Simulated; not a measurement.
# CoNi2P2Li2Ga4Pd2, a composed functional: a self-consistent calculation at fixed positions

Program: an electronic-structure code (development build), plane waves with its own PAW datasets. The cell is a stack of two films. It was generated, and needn't be a real material.

## Input

Lengths are in Å, energies in eV and positions fractional. Keys for the starting density, mixing and convergence are left out.

```yaml
crystal:
  lattice:
    - [3.99264, 0.071051, -0.053621]
    - [2.070989, 4.161108, -0.08735]
    - [-0.146773, -0.157684, 11.079123]
  atoms:
    - { symbol: Co, position: [0.369236, 0.404448, 0.049491] }
    - { symbol: Ni, position: [0.52626, 0.139882, 0.299263] }
    - { symbol: Ni, position: [0.117951, 0.983705, 0.13062] }
    - { symbol: P, position: [0.746426, 0.731823, 0.167379] }
    - { symbol: P, position: [0.9651, 0.314699, 0.243373] }
    - { symbol: Li, position: [0.788332, 0.348259, 0.566781] }
    - { symbol: Li, position: [0.089616, 0.731056, 0.851432] }
    - { symbol: Ga, position: [0.120898, 0.683439, 0.636115] }
    - { symbol: Ga, position: [0.477276, 0.023428, 0.924945] }
    - { symbol: Ga, position: [0.467479, 0.022427, 0.496562] }
    - { symbol: Ga, position: [0.816182, 0.342385, 0.795677] }
    - { symbol: Pd, position: [0.060447, 0.724124, 0.433376] }
    - { symbol: Pd, position: [0.462418, 0.03111, 0.723391] }
kpoints:
  mp_grid: { grid: [5, 5, 2], shift: [0.0, 0.5, 0.5] }
magnetization:
  spin_polarized: false
scf:
  occupations: { method: cold, width: 0.1936 }
  lower_state_search: "off"
hamiltonian:
  pseudopotentials: { kind: paw }
  xc: { exchange: r2scan, correlation: pbe }
basis:
  ecutwfc: 500
```

## Result

- Free energy: -47876.6347 eV per cell, -3682.8181 eV per atom (its zero depends on the PAW datasets)
- Energy extrapolated to zero smearing: -47876.6414 eV per cell
- Valence electrons: 157
- k-points at the start of the run: 25
- Spin: not polarised

Electrons near each atom are the smooth valence density's integral over a sphere (radii in Å: Co 1.39, Ni 1.38, P 1.39, Li 1.40, Ga 1.40, Pd 1.40). The spheres may overlap, only waves up to 11 Å⁻¹ are summed, and the values aren't ionic charges.

| Atom | Electrons |
|---|---|
| Co 1 | 16.59 |
| Ni 2 | 18.17 |
| Ni 3 | 18.35 |
| P 4 | 5.22 |
| P 5 | 6.18 |
| Li 6 | 3.03 |
| Li 7 | 3.24 |
| Ga 8 | 12.35 |
| Ga 9 | 12.54 |
| Ga 10 | 12.44 |
| Ga 11 | 12.10 |
| Pd 12 | 17.56 |
| Pd 13 | 17.75 |

Long-wave Fourier components of the smooth valence density, as its integral over the cell times exp(-iG·r), in electrons:

| h k l | d, Å | Re | Im |
|---|---|---|---|
| 0 0 1 | 11.073 | -0.82 | -2.86 |
| 0 0 2 | 5.536 | -3.94 | -7.59 |
| 0 1 0 | 4.122 | 32.6 | -8.80 |
| 0 1 -1 | 3.899 | 0.42 | -13.5 |
| 0 1 1 | 3.828 | -6.85 | -25.2 |
| 0 0 3 | 3.691 | -2.25 | -22.6 |
| 1 1 0 | 3.642 | -15.9 | 28.0 |
| 1 0 0 | 3.543 | -17.3 | -22.8 |
| 1 1 -1 | 3.497 | -2.53 | -4.96 |
| 1 1 1 | 3.423 | 22.8 | -22.9 |
| 1 0 -1 | 3.385 | -0.59 | -1.39 |
| 1 0 1 | 3.364 | -14.9 | -9.66 |
| 0 1 -2 | 3.352 | -16.4 | 14.1 |
| 0 1 2 | 3.263 | -3.76 | 17.6 |

This state isn't known to be the ground state.
